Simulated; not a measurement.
# CsYbCl3, PBE with spin-orbit coupling: a self-consistent calculation at fixed positions

Program: an electronic-structure code (development build), plane waves with its own PAW datasets. The cell is a known structure type with other elements put in, at an estimated volume. It was generated, and needn't be a real material.

## Input

Lengths are in Å, energies in eV and positions fractional. Keys for the starting density, mixing and convergence are left out.

```yaml
crystal:
  lattice:
    - [5.537869, 0.0, 0.0]
    - [0.0, 5.537869, 0.0]
    - [0.0, 0.0, 5.568591]
  atoms:
    - { symbol: Cs, position: [0.0, 0.0, 0.0] }
    - { symbol: Yb, position: [0.5, 0.5, 0.512] }
    - { symbol: Cl, position: [0.5, 0.5, 0.974] }
    - { symbol: Cl, position: [0.0, 0.5, 0.5] }
    - { symbol: Cl, position: [0.5, 0.0, 0.5] }
kpoints:
  mp_grid: { grid: [3, 3, 3], shift: [0.5, 0.5, 0.5] }
magnetization:
  noncollinear: true
  spin_orbit: true
scf:
  occupations: { method: fermi_dirac }
hamiltonian:
  pseudopotentials: { kind: paw_fr }
  xc: pbe
basis:
  ecutwfc: 420
```

## Result

- Free energy: -22735.3130 eV per cell, -4547.0626 eV per atom (its zero depends on the PAW datasets)
- Energy extrapolated to zero smearing: -22735.3043 eV per cell
- Valence electrons: 54
- k-points at the start of the run: 6
- Spin: spinor wavefunctions, with every site's spin moment under 0.01 μB

Electrons near each atom are the smooth valence density's integral over a sphere (radii in Å: Cs 1.40, Yb 1.40, Cl 1.28). The spheres may overlap, only waves up to 11 Å⁻¹ are summed, and the values aren't ionic charges.

| Atom | Electrons |
|---|---|
| Cs 1 | 6.67 |
| Yb 2 | 22.09 |
| Cl 3 | 6.25 |
| Cl 4 | 6.24 |
| Cl 5 | 6.24 |

Long-wave Fourier components of the smooth valence density, as its integral over the cell times exp(-iG·r), in electrons:

| h k l | d, Å | Re | Im |
|---|---|---|---|
| 0 0 1 | 5.569 | -20.5 | 2.56 |
| 0 1 0 | 5.538 | -20.5 | 0.00 |
| 1 0 0 | 5.538 | -20.5 | 0.00 |
| 0 1 1 | 3.927 | 18.5 | -2.22 |
| 0 1 -1 | 3.927 | 18.5 | 2.22 |
| 1 0 1 | 3.927 | 18.5 | -2.22 |
| 1 0 -1 | 3.927 | 18.5 | 2.22 |
| 1 1 0 | 3.916 | 18.5 | 0.00 |
| 1 -1 0 | 3.916 | 18.5 | 0.00 |
| 1 1 1 | 3.203 | -2.14 | 1.95 |
| 1 1 -1 | 3.203 | -2.14 | -1.95 |
| 1 -1 1 | 3.203 | -2.14 | 1.95 |
| 1 -1 -1 | 3.203 | -2.14 | -1.95 |
| 0 0 2 | 2.784 | 27.5 | -1.33 |

This state isn't known to be the ground state.
